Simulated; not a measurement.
# Te2CuAgF, PBE: a self-consistent calculation at fixed positions

Program: an electronic-structure code (development build), plane waves with its own PAW datasets. The cell is a crystal's, with a point defect. It was generated, and needn't be a real material.

## Input

Lengths are in Å, energies in eV and positions fractional. Keys for the starting density, mixing and convergence are left out.

```yaml
crystal:
  lattice:
    - [3.20667, -0.01135, -0.005911]
    - [-0.014733, 4.1566, -0.011708]
    - [-0.013025, -0.019874, 6.977694]
  atoms:
    - { symbol: Te, position: [0.489059, 0.48967, 0.785321] }
    - { symbol: Cu, position: [0.522331, 0.997226, 0.55268] }
    - { symbol: Ag, position: [0.972791, 0.478845, 0.456522] }
    - { symbol: Te, position: [0.995419, 0.997077, 0.236815] }
    - { symbol: F, position: [0.457526, 0.538109, 0.15712] }
kpoints:
  mp_grid: { grid: [6, 4, 3], shift: [0.5, 0.5, 0.5] }
magnetization:
  spin_polarized: false
scf:
  occupations: { method: fermi_dirac }
  lower_state_search: "off"
hamiltonian:
  pseudopotentials: { kind: paw }
  xc: pbe
basis:
  ecutwfc: 420
```

## Result

- Free energy: -28981.8042 eV per cell, -5796.3608 eV per atom (its zero depends on the PAW datasets)
- Energy extrapolated to zero smearing: -28981.7570 eV per cell
- Valence electrons: 77
- k-points at the start of the run: 36
- Spin: not polarised

Electrons near each atom are the smooth valence density's integral over a sphere (radii in Å: Te 1.40, Cu 1.40, Ag 1.40, F 0.96). The spheres may overlap, only waves up to 11 Å⁻¹ are summed, and the values aren't ionic charges.

| Atom | Electrons |
|---|---|
| Te 1 | 14.10 |
| Cu 2 | 18.68 |
| Ag 3 | 18.37 |
| Te 4 | 14.11 |
| F 5 | 6.65 |

Long-wave Fourier components of the smooth valence density, as its integral over the cell times exp(-iG·r), in electrons:

| h k l | d, Å | Re | Im |
|---|---|---|---|
| 0 0 1 | 6.978 | -25.8 | -4.73 |
| 0 1 0 | 4.157 | -4.62 | -0.83 |
| 0 1 -1 | 3.580 | -7.39 | 9.64 |
| 0 1 1 | 3.562 | -4.52 | -5.26 |
| 0 0 2 | 3.489 | 1.92 | -4.86 |
| 1 0 0 | 3.207 | -7.32 | 2.48 |
| 1 0 -1 | 2.918 | -1.95 | 16.7 |
| 1 0 1 | 2.909 | -2.72 | -26.3 |
| 0 1 -2 | 2.680 | 0.04 | 13.5 |
| 0 1 2 | 2.665 | 4.65 | -16.0 |
| 1 -1 0 | 2.548 | -3.87 | 4.20 |
| 1 1 0 | 2.530 | -2.92 | -0.06 |
| 1 -1 1 | 2.393 | 27.7 | -5.24 |
| 1 -1 -1 | 2.393 | 25.3 | 4.73 |

This state isn't known to be the ground state.
